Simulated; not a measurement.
# Ti10Rh2Sb4, PBE: a self-consistent calculation at fixed positions

Program: an electronic-structure code (development build), plane waves with its own PAW datasets. The cell matches entry 1531573 of the Crystallography Open Database, at 1.046 times its volume per atom.

## Input

Lengths are in Å, energies in eV and positions fractional. Keys for the starting density, mixing and convergence are left out.

```yaml
crystal:
  lattice:
    - [0.0, 0.0, 5.394872]
    - [5.322791, -5.322791, 2.697436]
    - [5.322791, 5.322791, -2.697436]
  atoms:
    - { symbol: Ti, position: [0.2105, 0.8587, 0.2797] }
    - { symbol: Ti, position: [0.0692, 0.7203, 0.8587] }
    - { symbol: Ti, position: [0.7895, 0.1413, 0.7203] }
    - { symbol: Ti, position: [0.9308, 0.2797, 0.1413] }
    - { symbol: Ti, position: [0.2895, 0.2797, 0.8587] }
    - { symbol: Ti, position: [0.4308, 0.8587, 0.7203] }
    - { symbol: Ti, position: [0.7105, 0.7203, 0.1413] }
    - { symbol: Ti, position: [0.5692, 0.1413, 0.2797] }
    - { symbol: Ti, position: [0.75, 0.5, 0.5] }
    - { symbol: Ti, position: [0.25, 0.5, 0.5] }
    - { symbol: Rh, position: [0.25, 0.0, 0.0] }
    - { symbol: Rh, position: [0.75, 0.0, 0.0] }
    - { symbol: Sb, position: [0.6635, 0.5, 0.827] }
    - { symbol: Sb, position: [0.1635, 0.173, 0.5] }
    - { symbol: Sb, position: [0.3365, 0.5, 0.173] }
    - { symbol: Sb, position: [0.8365, 0.827, 0.5] }
kpoints:
  mp_grid: { grid: [4, 3, 3], shift: [0.0, 0.5, 0.5] }
magnetization:
  spin_polarized: false
scf:
  occupations: { method: fermi_dirac }
  lower_state_search: "off"
hamiltonian:
  pseudopotentials: { kind: paw }
  xc: pbe
basis:
  ecutwfc: 420
```

## Result

- Free energy: -63748.6872 eV per cell, -3984.2929 eV per atom (its zero depends on the PAW datasets)
- Energy extrapolated to zero smearing: -63748.3085 eV per cell
- Valence electrons: 214
- k-points at the start of the run: 14
- Spin: not polarised

Electrons near each atom are the smooth valence density's integral over a sphere (radii in Å: Ti 1.40, Rh 1.40, Sb 1.40). The spheres may overlap, only waves up to 11 Å⁻¹ are summed, and the values aren't ionic charges.

| Atom | Electrons |
|---|---|
| Ti 1 | 10.76 |
| Ti 2 | 10.76 |
| Ti 3 | 10.76 |
| Ti 4 | 10.76 |
| Ti 5 | 10.76 |
| Ti 6 | 10.76 |
| Ti 7 | 10.76 |
| Ti 8 | 10.76 |
| Ti 9 | 10.92 |
| Ti 10 | 10.92 |
| Rh 11 | 16.42 |
| Rh 12 | 16.42 |
| Sb 13 | 13.32 |
| Sb 14 | 13.32 |
| Sb 15 | 13.32 |
| Sb 16 | 13.32 |

Long-wave Fourier components of the smooth valence density, as its integral over the cell times exp(-iG·r), in electrons:

| h k l | d, Å | Re | Im |
|---|---|---|---|
| 0 0 1 | 7.528 | 14.5 | 0.00 |
| 0 1 0 | 7.528 | 14.5 | 0.00 |
| 0 1 1 | 5.323 | 17.0 | 0.00 |
| 0 1 -1 | 5.323 | 17.0 | 0.00 |
| 0 0 2 | 3.764 | 12.6 | 0.00 |
| 0 2 0 | 3.764 | 12.6 | 0.00 |
| 1 0 1 | 3.570 | -12.9 | 0.00 |
| 1 0 -2 | 3.570 | 12.9 | 0.00 |
| 1 1 1 | 3.570 | 12.9 | 0.00 |
| 1 1 -2 | 3.570 | -12.9 | 0.00 |
| 1 2 0 | 3.570 | -12.9 | 0.00 |
| 1 2 -1 | 3.570 | 12.9 | 0.00 |
| 1 -1 0 | 3.570 | 12.9 | 0.00 |
| 1 -1 -1 | 3.570 | -12.9 | 0.00 |

This state isn't known to be the ground state.
